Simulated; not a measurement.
# Br6Tm2, PBE +U: a self-consistent calculation at fixed positions

Program: an electronic-structure code (development build), plane waves with its own PAW datasets. The cell is a known structure type with other elements put in, at an estimated volume. It was generated, and needn't be a real material.

## Input

Lengths are in Å, energies in eV and positions fractional. Keys for the starting density, mixing and convergence are left out.

```yaml
crystal:
  lattice:
    - [3.921202, 6.791718, 0.0]
    - [-3.921202, 6.791718, 0.0]
    - [0.0, 0.0, 4.370482]
  atoms:
    - { symbol: Br, position: [0.2971, 0.0858, 0.25] }
    - { symbol: Br, position: [0.9142, 0.3829, 0.75] }
    - { symbol: Br, position: [0.6171, 0.2971, 0.25] }
    - { symbol: Br, position: [0.7029, 0.9142, 0.75] }
    - { symbol: Br, position: [0.0858, 0.6171, 0.25] }
    - { symbol: Br, position: [0.3829, 0.7029, 0.75] }
    - { symbol: Tm, position: [0.6667, 0.6666, 0.25], spin: 2.0 }
    - { symbol: Tm, position: [0.3334, 0.3333, 0.75], spin: 2.0 }
kpoints:
  mp_grid: { grid: [3, 3, 4], shift: [0.0, 0.0, 0.5] }
magnetization:
  spin_polarized: true
scf:
  occupations: { method: cold, width: 0.0785 }
hamiltonian:
  pseudopotentials: { kind: paw }
  xc: pbe
  hubbard:
    sites: [{ species: Tm, l: f, u_eff: 3.96 }]
    projectors: all-electron-ortho-atomic
basis:
  ecutwfc: 420
```

## Result

- Free energy: -42533.6732 eV per cell, -5316.7091 eV per atom (its zero depends on the PAW datasets)
- Energy extrapolated to zero smearing: -42533.6807 eV per cell
- Valence electrons: 88
- k-points at the start of the run: 10
- Spin: collinear
- Total spin moment of the cell: about 4.2 μB

Electrons near each atom are the smooth valence density's integral over a sphere (radii in Å: Br 1.40, Tm 1.40). The spheres may overlap, only waves up to 11 Å⁻¹ are summed, and the values aren't ionic charges. The spin moments are the program's own, from other spheres that don't overlap.

| Atom | Electrons | Spin moment, μB |
|---|---|---|
| Br 1 | 6.08 | 0.10 |
| Br 2 | 6.09 | 0.09 |
| Br 3 | 6.09 | 0.09 |
| Br 4 | 6.09 | 0.08 |
| Br 5 | 6.09 | 0.09 |
| Br 6 | 6.08 | 0.10 |
| Tm 7 | 20.50 | 1.77 |
| Tm 8 | 20.50 | 1.77 |

Long-wave Fourier components of the smooth valence density, as the integral over the cell of the density times exp(-iG·r), in electrons:

| h k l | d, Å | Re | Im |
|---|---|---|---|
| 1 0 0 | 6.792 | -22.7 | 0.02 |
| 0 1 0 | 6.792 | -22.7 | -0.01 |
| 1 1 0 | 6.792 | -22.7 | 0.01 |
| 1 -1 0 | 3.921 | 25.7 | -0.02 |
| 2 1 0 | 3.921 | 25.7 | -0.01 |
| 1 2 0 | 3.921 | 25.7 | 0.01 |
| 0 1 1 | 3.675 | 23.5 | 0.02 |
| 0 1 -1 | 3.675 | -23.5 | -0.02 |
| 1 0 1 | 3.675 | 23.5 | -0.01 |
| 1 0 -1 | 3.675 | -23.5 | 0.01 |
| 1 1 1 | 3.675 | -23.5 | -0.01 |
| 1 1 -1 | 3.675 | 23.5 | 0.01 |
| 2 0 0 | 3.396 | -18.2 | 0.00 |
| 0 2 0 | 3.396 | -18.3 | -0.01 |

This state isn't known to be the ground state. An open f shell has many self-consistent states, and a run often ends in a higher one.
